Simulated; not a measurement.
# Pr2Sn4P4, PBE: a self-consistent calculation at fixed positions

Program: an electronic-structure code (development build), plane waves with its own PAW datasets. The cell is a known structure type with other elements put in, at an estimated volume. It was generated, and needn't be a real material.

## Input

Lengths are in Å, energies in eV and positions fractional. Keys for the starting density, mixing and convergence are left out.

```yaml
crystal:
  lattice:
    - [2.02840252, 3.51329252, 0.0]
    - [-2.02840252, 3.51329252, 0.0]
    - [0.0, 0.0, 17.55864568]
  atoms:
    - { symbol: Pr, position: [0.0, 0.0, 0.5], spin: 2.0 }
    - { symbol: Pr, position: [0.0, 0.0, 0.0], spin: -2.0 }
    - { symbol: Sn, position: [0.6667, 0.6666, 0.32934], spin: 0.0 }
    - { symbol: Sn, position: [0.3334, 0.3333, 0.82934], spin: 0.0 }
    - { symbol: Sn, position: [0.6667, 0.6666, 0.17066], spin: 0.0 }
    - { symbol: Sn, position: [0.3333, 0.3333, 0.67066], spin: 0.0 }
    - { symbol: P, position: [0.3333, 0.3334, 0.39679], spin: 0.0 }
    - { symbol: P, position: [0.6666, 0.6667, 0.89679], spin: 0.0 }
    - { symbol: P, position: [0.3333, 0.3334, 0.10321], spin: 0.0 }
    - { symbol: P, position: [0.6667, 0.6667, 0.60321], spin: 0.0 }
kpoints:
  mp_grid: { grid: [5, 5, 1], shift: [0.0, 0.0, 0.5] }
magnetization:
  spin_polarized: true
scf:
  occupations: { method: fermi_dirac }
hamiltonian:
  pseudopotentials: { kind: paw }
  xc: pbe
basis:
  ecutwfc: 420
```

## Result

- Free energy: -40992.2008 eV per cell, -4099.2201 eV per atom (its zero depends on the PAW datasets)
- Energy extrapolated to zero smearing: -40992.0055 eV per cell
- Valence electrons: 102
- k-points at the start of the run: 13
- Spin: collinear
- Total spin moment of the cell: about 0.0 μB

Electrons near each atom are the smooth valence density's integral over a sphere (radii in Å: Pr 1.40, Sn 1.40, P 1.39). The spheres may overlap, only waves up to 11 Å⁻¹ are summed, and the values aren't ionic charges. The spin moments are the program's own, from other spheres that don't overlap.

| Atom | Electrons | Spin moment, μB |
|---|---|---|
| Pr 1 | 10.50 | 2.20 |
| Pr 2 | 10.50 | -2.20 |
| Sn 3 | 12.32 | 0.01 |
| Sn 4 | 12.32 | -0.01 |
| Sn 5 | 12.32 | -0.01 |
| Sn 6 | 12.32 | 0.01 |
| P 7 | 4.61 | 0.01 |
| P 8 | 4.61 | -0.01 |
| P 9 | 4.61 | -0.01 |
| P 10 | 4.61 | 0.01 |

Long-wave Fourier components of the smooth valence density, as its integral over the cell times exp(-iG·r), in electrons:

| h k l | d, Å | Re | Im |
|---|---|---|---|
| 0 0 2 | 8.779 | -0.05 | 0.00 |
| 0 0 4 | 4.390 | -11.1 | 0.00 |
| 0 1 0 | 3.513 | -9.63 | 0.00 |
| 1 0 0 | 3.513 | -9.63 | 0.00 |
| 1 1 0 | 3.513 | -9.63 | 0.00 |
| 0 1 1 | 3.445 | 22.7 | 0.01 |
| 0 1 -1 | 3.445 | -22.7 | -0.01 |
| 1 0 1 | 3.445 | 22.7 | 0.00 |
| 1 0 -1 | 3.445 | -22.7 | 0.01 |
| 1 1 1 | 3.445 | -22.7 | 0.00 |
| 1 1 -1 | 3.445 | 22.7 | 0.01 |
| 0 1 2 | 3.262 | 21.0 | 0.00 |
| 0 1 -2 | 3.262 | 21.0 | 0.00 |
| 1 0 2 | 3.262 | 21.0 | -0.01 |

This state isn't known to be the ground state. An open f shell has many self-consistent states, and a run often ends in a higher one.
